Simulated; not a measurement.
# Cu2Re4, r2SCAN: a self-consistent calculation at fixed positions

Program: an electronic-structure code (development build), plane waves with its own PAW datasets. The cell is a known structure type with other elements put in, at an estimated volume. It was generated, and needn't be a real material.

## Input

Lengths are in Å, energies in eV and positions fractional. Keys for the starting density, mixing and convergence are left out.

```yaml
crystal:
  lattice:
    - [0.0, 4.22548313, 0.0]
    - [4.22548313, 0.0, 0.0]
    - [2.11274206, 2.11274206, -5.3298439]
  atoms:
    - { symbol: Cu, position: [0.0, 0.0, 0.0], spin: 1.0 }
    - { symbol: Cu, position: [0.75, 0.25, 0.5], spin: 1.0 }
    - { symbol: Re, position: [0.2078, 0.2078, 0.5844], spin: 2.0 }
    - { symbol: Re, position: [0.9578, 0.4578, 0.0844], spin: 2.0 }
    - { symbol: Re, position: [0.5422, 0.0422, 0.9156], spin: 2.0 }
    - { symbol: Re, position: [0.7922, 0.7922, 0.4156], spin: 2.0 }
kpoints:
  mp_grid: { grid: [5, 5, 4], shift: [0.0, 0.0, 0.0] }
magnetization:
  spin_polarized: true
scf:
  occupations: { method: tetrahedron }
hamiltonian:
  pseudopotentials: { kind: paw }
  xc: r2scan
basis:
  ecutwfc: 500
```

## Result

- Free energy: -56767.9116 eV per cell, -9461.3186 eV per atom (its zero depends on the PAW datasets)
- Valence electrons: 98
- k-points at the start of the run: 33
- Spin: collinear, with every site's spin moment under 0.01 μB

Electrons near each atom are the smooth valence density's integral over a sphere (radii in Å: Cu 1.40, Re 1.40). The spheres may overlap, only waves up to 11 Å⁻¹ are summed, and the values aren't ionic charges.

| Atom | Electrons |
|---|---|
| Cu 1 | 21.24 |
| Cu 2 | 21.24 |
| Re 3 | 13.97 |
| Re 4 | 13.97 |
| Re 5 | 13.97 |
| Re 6 | 13.97 |

Long-wave Fourier components of the smooth valence density, as its integral over the cell times exp(-iG·r), in electrons:

| h k l | d, Å | Re | Im |
|---|---|---|---|
| 0 1 0 | 3.928 | 21.5 | -21.5 |
| 0 1 1 | 3.928 | 21.5 | 21.5 |
| 1 0 0 | 3.928 | 21.5 | 21.5 |
| 1 0 1 | 3.928 | 21.5 | -21.5 |
| 0 1 2 | 2.720 | 3.28 | -3.28 |
| 0 1 -1 | 2.720 | 3.28 | 3.28 |
| 1 0 2 | 2.720 | 3.28 | 3.28 |
| 1 0 -1 | 2.720 | 3.28 | -3.28 |
| 0 0 2 | 2.665 | 41.1 | 0.00 |
| 1 1 0 | 2.606 | 3.34 | 0.00 |
| 1 1 2 | 2.606 | 3.34 | 0.00 |
| 1 -1 1 | 2.606 | 3.34 | 0.00 |
| 1 -1 -1 | 2.606 | 3.34 | 0.00 |
| 0 2 1 | 2.113 | 43.6 | 0.00 |

This state isn't known to be the ground state.
